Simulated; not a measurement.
# Nb4Te4N4, PBE: a self-consistent calculation at fixed positions

Program: an electronic-structure code (development build), plane waves with its own PAW datasets. The cell is a known structure type with other elements put in, then strained and with its atoms displaced. It was generated, and needn't be a real material.

## Input

Lengths are in Å, energies in eV and positions fractional. Keys for the starting density, mixing and convergence are left out.

```yaml
crystal:
  lattice:
    - [5.036802, 0.034195, 0.181924]
    - [0.034195, 5.099832, 0.158829]
    - [0.312621, 0.272935, 8.383149]
  atoms:
    - { symbol: Nb, position: [0.985262, 0.506497, 0.675544] }
    - { symbol: Nb, position: [0.474938, 0.990426, 0.674473] }
    - { symbol: Nb, position: [0.999689, 0.003452, 0.320417] }
    - { symbol: Nb, position: [0.477847, 0.496353, 0.325926] }
    - { symbol: Te, position: [0.011556, 0.004245, 0.908372] }
    - { symbol: Te, position: [0.51498, 0.500346, 0.902875] }
    - { symbol: Te, position: [0.988274, 0.517335, 0.088931] }
    - { symbol: Te, position: [0.509366, 0.006626, 0.097781] }
    - { symbol: "N", position: [0.005154, 0.005967, 0.613408] }
    - { symbol: "N", position: [0.504489, 0.487351, 0.62469] }
    - { symbol: "N", position: [0.001775, 0.493536, 0.391745] }
    - { symbol: "N", position: [0.496053, 0.006381, 0.384446] }
kpoints:
  mp_grid: { grid: [4, 4, 2], shift: [0.0, 0.0, 0.0] }
magnetization:
  spin_polarized: false
scf:
  occupations: { method: fermi_dirac }
  lower_state_search: "off"
hamiltonian:
  pseudopotentials: { kind: paw }
  xc: pbe
basis:
  ecutwfc: 420
```

## Result

- Free energy: -47657.4392 eV per cell, -3971.4533 eV per atom (its zero depends on the PAW datasets)
- Energy extrapolated to zero smearing: -47657.3023 eV per cell
- Valence electrons: 136
- k-points at the start of the run: 20
- Spin: not polarised

Electrons near each atom are the smooth valence density's integral over a sphere (radii in Å: Nb 1.40, Te 1.40, N 1.02). The spheres may overlap, only waves up to 11 Å⁻¹ are summed, and the values aren't ionic charges.

| Atom | Electrons |
|---|---|
| Nb 1 | 10.92 |
| Nb 2 | 10.91 |
| Nb 3 | 10.88 |
| Nb 4 | 10.88 |
| Te 5 | 14.19 |
| Te 6 | 14.19 |
| Te 7 | 14.17 |
| Te 8 | 14.17 |
| N 9 | 4.57 |
| N 10 | 4.60 |
| N 11 | 4.58 |
| N 12 | 4.59 |

Long-wave Fourier components of the smooth valence density, as its integral over the cell times exp(-iG·r), in electrons:

| h k l | d, Å | Re | Im |
|---|---|---|---|
| 0 0 1 | 8.354 | 13.5 | 0.36 |
| 0 1 0 | 5.092 | 0.08 | 0.24 |
| 1 0 0 | 5.026 | 0.23 | -0.22 |
| 0 1 1 | 4.475 | -0.47 | -0.62 |
| 1 0 1 | 4.452 | 0.54 | 2.57 |
| 0 1 -1 | 4.231 | 0.57 | 2.26 |
| 0 0 2 | 4.177 | -1.31 | -0.20 |
| 1 0 -1 | 4.175 | 0.51 | 2.41 |
| 1 1 0 | 3.595 | 0.02 | -1.92 |
| 1 -1 0 | 3.559 | 0.14 | -4.42 |
| 1 1 1 | 3.424 | 5.04 | 5.82 |
| 0 1 2 | 3.334 | 1.05 | -1.12 |
| 1 0 2 | 3.334 | 3.54 | 1.34 |
| 1 -1 1 | 3.283 | 2.99 | 3.76 |

This state isn't known to be the ground state.
